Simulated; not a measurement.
# CaN2C, HSE06: a self-consistent calculation at fixed positions

Program: an electronic-structure code (development build), plane waves with its own PAW datasets. The cell is a crystal's, with a point defect. It was generated, and needn't be a real material.

## Input

Lengths are in Å, energies in eV and positions fractional. Keys for the starting density, mixing and convergence are left out.

```yaml
crystal:
  lattice:
    - [1.38583, -3.47416, 0.031892]
    - [-0.008329, 2.043826, -3.199833]
    - [3.656409, 3.501526, -0.001136]
  atoms:
    - { symbol: Ca, position: [0.065428, 0.028733, 0.012993] }
    - { symbol: "N", position: [0.542785, 0.528929, 0.470352] }
    - { symbol: C, position: [0.314338, 0.605498, 0.103018] }
    - { symbol: "N", position: [0.703688, 0.428591, 0.910762] }
kpoints:
  mp_grid: { grid: [4, 3, 2], shift: [0, 0, 0] }
magnetization:
  spin_polarized: false
scf:
  occupations: { method: fermi_dirac }
hamiltonian:
  pseudopotentials: { kind: paw }
  xc: hse06
basis:
  ecutwfc: 420
```

## Result

The hybrid ran on the mesh above. Its free energy and density were then corrected to a 6×6×4 mesh, by adding the change that a PBE run showed between the two meshes.

- Free energy: -2826.1461 eV per cell, -706.5365 eV per atom (its zero depends on the PAW datasets)
- Valence electrons: 24
- k-points at the start of the run: 14
- Spin: not polarised

Electrons near each atom are the smooth valence density's integral over a sphere (radii in Å: Ca 1.40, N 1.02, C 1.06). The spheres may overlap, only waves up to 11 Å⁻¹ are summed, and the values aren't ionic charges.

| Atom | Electrons |
|---|---|
| Ca 1 | 9.19 |
| N 2 | 4.40 |
| C 3 | 3.51 |
| N 4 | 4.61 |

Long-wave Fourier components of the smooth valence density, as the integral over the cell of the density times exp(-iG·r), in electrons:

| h k l | d, Å | Re | Im |
|---|---|---|---|
| 0 0 1 | 4.572 | 9.39 | -1.02 |
| 0 1 0 | 3.186 | -2.51 | -0.46 |
| 1 -1 -1 | 3.182 | -1.56 | -1.11 |
| 1 0 0 | 3.133 | 0.16 | -0.20 |
| 1 -1 0 | 2.955 | 7.57 | -2.73 |
| 0 1 1 | 2.945 | 6.25 | -2.13 |
| 1 0 -1 | 2.921 | 9.36 | -2.13 |
| 0 1 -1 | 2.374 | 2.79 | -1.08 |
| 1 -1 -2 | 2.365 | 2.69 | -2.19 |
| 1 0 1 | 2.343 | 3.02 | -1.35 |
| 0 0 2 | 2.286 | 8.28 | 1.14 |
| 1 -1 1 | 2.104 | 3.00 | -2.30 |
| 0 1 2 | 2.095 | 2.01 | -2.81 |
| 1 0 -2 | 2.094 | 4.73 | 1.02 |

This state isn't known to be the ground state.
